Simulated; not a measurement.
# Al2Ni2O8, a composed functional: a self-consistent calculation at fixed positions

Program: an electronic-structure code (development build), plane waves with its own PAW datasets. The cell is a known structure type with other elements put in, at an estimated volume. It was generated, and needn't be a real material.

## Input

Lengths are in Å, energies in eV and positions fractional. Keys for the starting density, mixing and convergence are left out.

```yaml
crystal:
  lattice:
    - [-3.225271, 3.225271, 2.848232]
    - [3.225271, -3.225271, 2.848232]
    - [3.225271, 3.225271, -2.848232]
  atoms:
    - { symbol: Al, position: [0.5, 0.5, 0.0] }
    - { symbol: Al, position: [0.25, 0.75, 0.5] }
    - { symbol: Ni, position: [0.0, 0.0, 0.0] }
    - { symbol: Ni, position: [0.75, 0.25, 0.5] }
    - { symbol: O, position: [0.54, 0.35, 0.19] }
    - { symbol: O, position: [0.1, 0.41, 0.31] }
    - { symbol: O, position: [0.16, 0.35, 0.81] }
    - { symbol: O, position: [0.1, 0.79, 0.69] }
    - { symbol: O, position: [0.21, 0.9, 0.31] }
    - { symbol: O, position: [0.65, 0.46, 0.81] }
    - { symbol: O, position: [0.59, 0.9, 0.69] }
    - { symbol: O, position: [0.65, 0.84, 0.19] }
kpoints:
  mp_grid: { grid: [4, 4, 4], shift: [0.5, 0.5, 0.5] }
magnetization:
  spin_polarized: false
scf:
  occupations: { method: fermi_dirac }
  lower_state_search: "off"
hamiltonian:
  pseudopotentials: { kind: paw }
  xc:
    exchange: { pbe: { weight: 1.0, kappa: 1.179, mu: 0.2114 } }
    correlation: pbesol
basis:
  ecutwfc: 420
```

## Result

- Free energy: -17301.0421 eV per cell, -1441.7535 eV per atom (its zero depends on the PAW datasets)
- Energy extrapolated to zero smearing: -17300.6902 eV per cell
- Valence electrons: 90
- k-points at the start of the run: 11
- Spin: not polarised

Electrons near each atom are the smooth valence density's integral over a sphere (radii in Å: Al 1.40, Ni 1.38, O 0.95). The spheres may overlap, only waves up to 11 Å⁻¹ are summed, and the values aren't ionic charges.

| Atom | Electrons |
|---|---|
| Al 1 | 9.19 |
| Al 2 | 9.19 |
| Ni 3 | 17.27 |
| Ni 4 | 17.27 |
| O 5 | 5.69 |
| O 6 | 5.69 |
| O 7 | 5.69 |
| O 8 | 5.69 |
| O 9 | 5.69 |
| O 10 | 5.69 |
| O 11 | 5.69 |
| O 12 | 5.69 |

Long-wave Fourier components of the smooth valence density, as its integral over the cell times exp(-iG·r), in electrons:

| h k l | d, Å | Re | Im |
|---|---|---|---|
| 0 1 0 | 4.270 | 10.8 | -10.8 |
| 0 1 -1 | 4.270 | 10.8 | 10.8 |
| 1 0 0 | 4.270 | 10.8 | 10.8 |
| 1 0 -1 | 4.270 | 10.8 | -10.8 |
| 1 -1 1 | 3.225 | 33.8 | 0.00 |
| 1 -1 -1 | 3.225 | 33.8 | 0.00 |
| 0 1 1 | 2.574 | 6.67 | 6.67 |
| 0 1 -2 | 2.574 | 6.67 | -6.67 |
| 1 0 1 | 2.574 | 6.67 | -6.67 |
| 1 0 -2 | 2.574 | 6.67 | 6.67 |
| 1 -2 0 | 2.574 | 6.67 | -6.67 |
| 1 -2 1 | 2.574 | 6.67 | 6.67 |
| 2 -1 0 | 2.574 | 6.67 | -6.67 |
| 2 -1 -1 | 2.574 | 6.67 | 6.67 |

This state isn't known to be the ground state.
